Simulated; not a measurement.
# SrRhRb2F6, r2SCAN: a self-consistent calculation at fixed positions

Program: an electronic-structure code (development build), plane waves with its own PAW datasets. The cell is a known structure type with other elements put in, at an estimated volume. It was generated, and needn't be a real material.

## Input

Lengths are in Å, energies in eV and positions fractional. Keys for the starting density, mixing and convergence are left out.

```yaml
crystal:
  lattice:
    - [0.0, 4.268915, 4.268915]
    - [4.268915, 0.0, 4.268915]
    - [4.268915, 4.268915, 0.0]
  atoms:
    - { symbol: Sr, position: [0.5, 0.5, 0.5] }
    - { symbol: Rh, position: [0.0, 0.0, 0.0] }
    - { symbol: Rb, position: [0.25, 0.25, 0.25] }
    - { symbol: Rb, position: [0.75, 0.75, 0.75] }
    - { symbol: F, position: [0.766, 0.234, 0.234] }
    - { symbol: F, position: [0.234, 0.766, 0.234] }
    - { symbol: F, position: [0.234, 0.766, 0.766] }
    - { symbol: F, position: [0.766, 0.234, 0.766] }
    - { symbol: F, position: [0.234, 0.234, 0.766] }
    - { symbol: F, position: [0.766, 0.766, 0.234] }
kpoints:
  mp_grid: { grid: [4, 4, 4], shift: [0.0, 0.0, 0.0] }
magnetization:
  spin_polarized: false
scf:
  occupations: { method: fermi_dirac }
  lower_state_search: "off"
hamiltonian:
  pseudopotentials: { kind: paw }
  xc: r2scan
basis:
  ecutwfc: 500
```

## Result

- Free energy: -21394.4516 eV per cell, -2139.4452 eV per atom (its zero depends on the PAW datasets)
- Energy extrapolated to zero smearing: -21394.3545 eV per cell
- Valence electrons: 87
- k-points at the start of the run: 8
- Spin: not polarised

Electrons near each atom are the smooth valence density's integral over a sphere (radii in Å: Sr 1.40, Rh 1.40, Rb 1.40, F 0.96). The spheres may overlap, only waves up to 11 Å⁻¹ are summed, and the values aren't ionic charges.

| Atom | Electrons |
|---|---|
| Sr 1 | 8.32 |
| Rh 2 | 16.74 |
| Rb 3 | 7.46 |
| Rb 4 | 7.46 |
| F 5 | 6.78 |
| F 6 | 6.78 |
| F 7 | 6.78 |
| F 8 | 6.78 |
| F 9 | 6.78 |
| F 10 | 6.78 |

Long-wave Fourier components of the smooth valence density, as its integral over the cell times exp(-iG·r), in electrons:

| h k l | d, Å | Re | Im |
|---|---|---|---|
| 0 0 1 | 4.929 | 10.8 | 0.00 |
| 0 1 0 | 4.929 | 10.8 | 0.00 |
| 1 0 0 | 4.929 | 10.8 | 0.00 |
| 1 1 1 | 4.929 | 10.8 | 0.00 |
| 0 1 1 | 4.269 | 20.9 | 0.00 |
| 1 0 1 | 4.269 | 20.9 | 0.00 |
| 1 1 0 | 4.269 | 20.9 | 0.00 |
| 0 1 -1 | 3.019 | 13.2 | 0.00 |
| 1 0 -1 | 3.019 | 13.2 | 0.00 |
| 1 1 2 | 3.019 | 13.2 | 0.00 |
| 1 2 1 | 3.019 | 13.2 | 0.00 |
| 1 -1 0 | 3.019 | 13.2 | 0.00 |
| 2 1 1 | 3.019 | 13.2 | 0.00 |
| 0 1 2 | 2.574 | 4.49 | 0.00 |

This state isn't known to be the ground state.
